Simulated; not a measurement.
# Te4AuF2, PBE: a self-consistent calculation at fixed positions

Program: an electronic-structure code (development build), plane waves with its own PAW datasets. The cell is a crystal's, with a point defect. It was generated, and needn't be a real material.

## Input

Lengths are in Å, energies in eV and positions fractional. Keys for the starting density, mixing and convergence are left out.

```yaml
crystal:
  lattice:
    - [3.821347, 0.057451, 0.101181]
    - [1.825876, -5.666942, 0.067825]
    - [-0.220811, 0.025481, -8.322406]
  atoms:
    - { symbol: Te, position: [0.623619, 0.78662, 0.945189] }
    - { symbol: Te, position: [0.386489, 0.222864, 0.450223] }
    - { symbol: Te, position: [0.361636, 0.231582, 0.052878] }
    - { symbol: Te, position: [0.576612, 0.825767, 0.560088] }
    - { symbol: Au, position: [0.930755, 0.167905, 0.239619] }
    - { symbol: F, position: [0.819435, 0.33182, 0.760492] }
    - { symbol: F, position: [0.141676, 0.691235, 0.246834] }
kpoints:
  mp_grid: { grid: [5, 3, 2], shift: [0.5, 0.5, 0.0] }
magnetization:
  spin_polarized: false
scf:
  occupations: { method: fermi_dirac }
  lower_state_search: "off"
hamiltonian:
  pseudopotentials: { kind: paw }
  xc: pbe
basis:
  ecutwfc: 420
```

## Result

- Free energy: -42682.2908 eV per cell, -6097.4701 eV per atom (its zero depends on the PAW datasets)
- Energy extrapolated to zero smearing: -42682.2530 eV per cell
- Valence electrons: 97
- k-points at the start of the run: 16
- Spin: not polarised

Electrons near each atom are the smooth valence density's integral over a sphere (radii in Å: Te 1.40, Au 1.40, F 0.96). The spheres may overlap, only waves up to 11 Å⁻¹ are summed, and the values aren't ionic charges.

| Atom | Electrons |
|---|---|
| Te 1 | 13.85 |
| Te 2 | 14.27 |
| Te 3 | 14.21 |
| Te 4 | 14.03 |
| Au 5 | 18.18 |
| F 6 | 6.58 |
| F 7 | 6.58 |

Long-wave Fourier components of the smooth valence density, as its integral over the cell times exp(-iG·r), in electrons:

| h k l | d, Å | Re | Im |
|---|---|---|---|
| 0 0 1 | 8.313 | 1.81 | -16.5 |
| 0 1 0 | 5.694 | 15.4 | -15.4 |
| 0 1 -1 | 4.714 | 14.5 | 6.40 |
| 0 1 1 | 4.682 | -20.5 | -6.46 |
| 0 0 2 | 4.157 | 9.13 | -2.25 |
| 1 0 0 | 3.652 | -13.8 | 3.66 |
| 1 1 0 | 3.586 | -17.5 | -6.58 |
| 1 0 -1 | 3.405 | 17.0 | 16.1 |
| 0 1 -2 | 3.369 | 7.37 | 11.4 |
| 1 1 -1 | 3.357 | -10.0 | 9.43 |
| 0 1 2 | 3.346 | 5.32 | 6.27 |
| 1 0 1 | 3.285 | -9.39 | -11.9 |
| 1 1 1 | 3.232 | 10.1 | -11.5 |
| 0 2 0 | 2.847 | -42.7 | -2.37 |

This state isn't known to be the ground state.
